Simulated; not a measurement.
# Fe5Y, r2SCAN +U: a self-consistent calculation at fixed positions

Program: an electronic-structure code (development build), plane waves with its own PAW datasets. The cell is strained, with displaced atoms. It was generated, and needn't be a real material.

## Input

Lengths are in Å, energies in eV and positions fractional. Keys for the starting density, mixing and convergence are left out.

```yaml
crystal:
  lattice:
    - [2.388887, 4.158002, 0.017079]
    - [-2.368441, 4.146198, 0.004419]
    - [0.010555, 0.010348, 4.007246]
  atoms:
    - { symbol: Fe, position: [0.506338, 0.501571, 0.50154] }
    - { symbol: Fe, position: [0.498171, 0.999788, 0.480798] }
    - { symbol: Fe, position: [0.002026, 0.507687, 0.496987] }
    - { symbol: "Y", position: [0.991093, 0.009148, 0.99943] }
    - { symbol: Fe, position: [0.362382, 0.322058, 0.013924] }
    - { symbol: Fe, position: [0.672884, 0.66013, 0.020599] }
kpoints:
  mp_grid: { grid: [4, 5, 5], shift: [0.0, 0.5, 0.5] }
magnetization:
  spin_polarized: false
scf:
  occupations: { method: fermi_dirac, width: 0.0333 }
  lower_state_search: "off"
hamiltonian:
  pseudopotentials: { kind: paw }
  xc: r2scan
  hubbard:
    projectors: all-electron-ortho-atomic
    sites: [{ species: "Y", l: d, u_eff: 2.39 }]
basis:
  ecutwfc: 500
```

## Result

- Free energy: -26282.4315 eV per cell, -4380.4052 eV per atom (its zero depends on the PAW datasets)
- Energy extrapolated to zero smearing: -26282.4009 eV per cell
- Valence electrons: 91
- k-points at the start of the run: 51
- Spin: not polarised

Electrons near each atom are the smooth valence density's integral over a sphere (radii in Å: Fe 1.40, Y 1.40). The spheres may overlap, only waves up to 11 Å⁻¹ are summed, and the values aren't ionic charges.

| Atom | Electrons |
|---|---|
| Fe 1 | 16.22 |
| Fe 2 | 16.24 |
| Fe 3 | 16.16 |
| Y 4 | 9.05 |
| Fe 5 | 16.16 |
| Fe 6 | 16.18 |

Eigenvalues of the Hubbard occupation matrices (for one spin):

- Y 4 4d: 0.17 0.24 0.24 0.25 0.26

Long-wave Fourier components of the smooth valence density, as its integral over the cell times exp(-iG·r), in electrons:

| h k l | d, Å | Re | Im |
|---|---|---|---|
| 1 1 0 | 4.152 | -18.1 | 0.63 |
| 1 0 0 | 4.137 | -21.0 | 2.27 |
| 0 1 0 | 4.119 | -19.1 | -0.35 |
| 0 0 1 | 4.007 | -6.21 | -4.54 |
| 1 1 1 | 2.891 | 5.76 | 3.43 |
| 1 0 1 | 2.889 | 4.18 | 3.83 |
| 1 1 -1 | 2.876 | 6.44 | -2.20 |
| 0 1 -1 | 2.875 | 5.05 | -1.59 |
| 0 1 1 | 2.869 | 5.74 | -1.63 |
| 1 0 -1 | 2.868 | 3.12 | -0.92 |
| 2 1 0 | 2.398 | 13.3 | -1.18 |
| 1 2 0 | 2.387 | 13.6 | -0.81 |
| 1 -1 0 | 2.379 | 13.1 | -3.54 |
| 2 2 0 | 2.076 | 18.6 | -0.58 |

This state isn't known to be the ground state.
